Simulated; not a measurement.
# Al3Tl3Ce3, a composed functional: a self-consistent calculation at fixed positions

Program: an electronic-structure code (development build), plane waves with its own PAW datasets. The cell is a known structure type with other elements put in, at an estimated volume. It was generated, and needn't be a real material.

## Input

Lengths are in Å, energies in eV and positions fractional. Keys for the starting density, mixing and convergence are left out.

```yaml
crystal:
  lattice:
    - [3.878976, 6.718581, 0.0]
    - [-3.878976, 6.718581, 0.0]
    - [0.0, 0.0, 4.747875]
  atoms:
    - { symbol: Al, position: [0.7561, 0.2439, 0.5] }
    - { symbol: Al, position: [0.2439, 0.0, 0.5] }
    - { symbol: Al, position: [0.0, 0.7561, 0.5] }
    - { symbol: Tl, position: [0.0, 0.0, 0.0] }
    - { symbol: Tl, position: [0.6667, 0.6666, 0.5] }
    - { symbol: Tl, position: [0.3333, 0.3334, 0.5] }
    - { symbol: Ce, position: [0.42431, 0.57569, 0.0] }
    - { symbol: Ce, position: [0.57569, 0.0, 0.0] }
    - { symbol: Ce, position: [0.0, 0.42431, 0.0] }
kpoints:
  mp_grid: { grid: [3, 3, 4], shift: [0.0, 0.0, 0.0] }
magnetization:
  spin_polarized: false
scf:
  occupations: { method: fermi_dirac }
  lower_state_search: "off"
hamiltonian:
  pseudopotentials: { kind: paw }
  xc: { exchange: pbe, correlation: lyp }
basis:
  ecutwfc: 420
```

## Result

- Free energy: -55611.9431 eV per cell, -6179.1048 eV per atom (its zero depends on the PAW datasets)
- Energy extrapolated to zero smearing: -55611.4864 eV per cell
- Valence electrons: 84
- k-points at the start of the run: 12
- Spin: not polarised

Electrons near each atom are the smooth valence density's integral over a sphere (radii in Å: Al 1.40, Tl 1.40, Ce 1.40). The spheres may overlap, only waves up to 11 Å⁻¹ are summed, and the values aren't ionic charges.

| Atom | Electrons |
|---|---|
| Al 1 | 1.86 |
| Al 2 | 1.86 |
| Al 3 | 1.86 |
| Tl 4 | 11.42 |
| Tl 5 | 11.49 |
| Tl 6 | 11.49 |
| Ce 7 | 9.30 |
| Ce 8 | 9.30 |
| Ce 9 | 9.30 |

Long-wave Fourier components of the smooth valence density, as its integral over the cell times exp(-iG·r), in electrons:

| h k l | d, Å | Re | Im |
|---|---|---|---|
| 0 1 0 | 6.719 | -5.19 | 0.00 |
| 1 0 0 | 6.719 | -5.17 | 0.00 |
| 1 1 0 | 6.719 | -5.17 | 0.00 |
| 0 0 1 | 4.748 | 8.87 | 0.00 |
| 1 2 0 | 3.879 | 17.6 | 9.07 |
| 1 -1 0 | 3.879 | 17.6 | 9.07 |
| 2 1 0 | 3.879 | 17.6 | -9.07 |
| 0 1 1 | 3.877 | 11.2 | 0.00 |
| 0 1 -1 | 3.877 | 11.2 | 0.00 |
| 1 0 1 | 3.877 | 11.2 | 0.00 |
| 1 0 -1 | 3.877 | 11.2 | 0.00 |
| 1 1 1 | 3.877 | 11.2 | 0.00 |
| 1 1 -1 | 3.877 | 11.2 | 0.00 |
| 0 2 0 | 3.359 | 10.8 | 0.00 |

This state isn't known to be the ground state.
